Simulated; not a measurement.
# Ti2Na2S4, r2SCAN: a self-consistent calculation at fixed positions

Program: an electronic-structure code (development build), plane waves with its own PAW datasets. The cell is strained, with displaced atoms. It was generated, and needn't be a real material.

## Input

Lengths are in Å, energies in eV and positions fractional. Keys for the starting density, mixing and convergence are left out.

```yaml
crystal:
  lattice:
    - [5.107406, 2.945684, -0.023455]
    - [-1.71298, 2.963891, 0.022866]
    - [-1.753524, 1.016764, 6.778034]
  atoms:
    - { symbol: Ti, position: [0.989635, 0.966383, 0.022183], spin: 1.0 }
    - { symbol: Ti, position: [0.495875, 0.531474, 0.979282], spin: -1.0 }
    - { symbol: Na, position: [0.256791, 0.262834, 0.480938] }
    - { symbol: Na, position: [0.73679, 0.734417, 0.481729] }
    - { symbol: S, position: [0.135463, 0.591128, 0.806718] }
    - { symbol: S, position: [0.623336, 0.09257, 0.832777] }
    - { symbol: S, position: [0.343297, 0.912476, 0.232352] }
    - { symbol: S, position: [0.853298, 0.444681, 0.159557] }
kpoints:
  mp_grid: { grid: [3, 5, 3], shift: [0.5, 0.5, 0.5] }
magnetization:
  spin_polarized: true
scf:
  occupations: { method: fermi_dirac, width: 0.0409 }
hamiltonian:
  pseudopotentials: { kind: paw }
  xc: r2scan
basis:
  ecutwfc: 500
```

## Result

- Free energy: -11618.5708 eV per cell, -1452.3214 eV per atom (its zero depends on the PAW datasets)
- Energy extrapolated to zero smearing: -11618.5595 eV per cell
- Valence electrons: 66
- k-points at the start of the run: 23
- Spin: collinear
- Total spin moment of the cell: about -1.6 μB

Electrons near each atom are the smooth valence density's integral over a sphere (radii in Å: Ti 1.40, Na 1.40, S 1.32). The spheres may overlap, only waves up to 11 Å⁻¹ are summed, and the values aren't ionic charges. The spin moments are the program's own, from other spheres that don't overlap.

| Atom | Electrons | Spin moment, μB |
|---|---|---|
| Ti 1 | 11.66 | -0.43 |
| Ti 2 | 11.61 | -0.54 |
| Na 3 | 8.42 | 0.00 |
| Na 4 | 8.27 | -0.01 |
| S 5 | 5.55 | 0.00 |
| S 6 | 5.81 | 0.00 |
| S 7 | 5.53 | -0.01 |
| S 8 | 5.91 | 0.00 |

Long-wave Fourier components of the smooth valence density, as the integral over the cell of the density times exp(-iG·r), in electrons:

| h k l | d, Å | Re | Im |
|---|---|---|---|
| 0 0 1 | 6.762 | 12.4 | -2.21 |
| 1 0 0 | 5.828 | -1.07 | -0.17 |
| 1 0 -1 | 4.788 | 1.77 | 4.55 |
| 1 0 1 | 4.117 | 1.29 | 0.01 |
| 0 0 2 | 3.381 | 20.1 | 4.41 |
| 0 1 1 | 3.329 | 0.91 | 0.21 |
| 0 1 0 | 3.308 | -1.56 | 3.81 |
| 1 0 -2 | 3.138 | -2.00 | 8.38 |
| 1 -1 -1 | 2.937 | 1.05 | 1.99 |
| 1 1 0 | 2.925 | -0.89 | 0.39 |
| 2 0 0 | 2.914 | -0.79 | 0.53 |
| 1 1 1 | 2.847 | 17.1 | 3.01 |
| 2 0 -1 | 2.837 | 17.4 | -1.49 |
| 1 -1 0 | 2.831 | 17.7 | -0.55 |

This state isn't known to be the ground state.
